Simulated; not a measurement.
# Cr2S2, r2SCAN +U: a self-consistent calculation at fixed positions

Program: an electronic-structure code (development build), plane waves with its own PAW datasets. The cell is strained, with displaced atoms. It was generated, and needn't be a real material.

## Input

Lengths are in Å, energies in eV and positions fractional. Keys for the starting density, mixing and convergence are left out.

```yaml
crystal:
  lattice:
    - [3.525196, 0.058027, 0.00177]
    - [-1.712345, 3.101563, -0.019981]
    - [0.002954, -0.036797, 5.88268]
  atoms:
    - { symbol: Cr, position: [0.089171, 0.176965, 0.938124], spin: 3.0 }
    - { symbol: Cr, position: [0.051527, 0.984043, 0.517663], spin: 3.0 }
    - { symbol: S, position: [0.388443, 0.632694, 0.255275], spin: 0.0 }
    - { symbol: S, position: [0.648375, 0.311379, 0.748452], spin: 0.0 }
kpoints:
  mp_grid: { grid: [6, 6, 3], shift: [0.0, 0.0, 0.0] }
magnetization:
  spin_polarized: true
scf:
  occupations: { method: tetrahedron }
hamiltonian:
  pseudopotentials: { kind: paw }
  xc: r2scan
  hubbard: { projectors: atomic, sites: [{ species: Cr, l: d, u_eff: 4.7 }] }
basis:
  ecutwfc: 500
```

## Result

- Free energy: -8573.8839 eV per cell, -2143.4710 eV per atom (its zero depends on the PAW datasets)
- Valence electrons: 40
- k-points at the start of the run: 56
- Spin: collinear
- Total spin moment of the cell: about 8.0 μB

Electrons near each atom are the smooth valence density's integral over a sphere (radii in Å: Cr 1.40, S 1.32). The spheres may overlap, only waves up to 11 Å⁻¹ are summed, and the values aren't ionic charges. The spin moments are the program's own, from other spheres that don't overlap.

| Atom | Electrons | Spin moment, μB |
|---|---|---|
| Cr 1 | 13.69 | 3.35 |
| Cr 2 | 13.29 | 3.55 |
| S 3 | 5.43 | -0.26 |
| S 4 | 5.87 | -0.18 |

Long-wave Fourier components of the smooth valence density, as the integral over the cell of the density times exp(-iG·r), in electrons:

| h k l | d, Å | Re | Im |
|---|---|---|---|
| 0 0 1 | 5.882 | -1.05 | 5.98 |
| 0 1 0 | 3.129 | 10.9 | -8.29 |
| 1 0 0 | 3.114 | 13.4 | -7.76 |
| 1 -1 0 | 3.029 | 15.4 | 1.44 |
| 0 0 2 | 2.941 | 10.5 | 4.64 |
| 0 1 -1 | 2.777 | -12.0 | -11.6 |
| 1 0 -1 | 2.758 | -0.18 | -5.70 |
| 0 1 1 | 2.748 | 1.61 | -5.15 |
| 1 0 1 | 2.747 | -2.49 | 2.62 |
| 1 -1 1 | 2.701 | 1.63 | 10.4 |
| 1 -1 -1 | 2.685 | -3.64 | 5.24 |
| 0 1 -2 | 2.156 | 5.74 | -4.31 |
| 1 0 -2 | 2.144 | 10.3 | -7.96 |
| 1 0 2 | 2.133 | 14.7 | -2.45 |

This state isn't known to be the ground state.
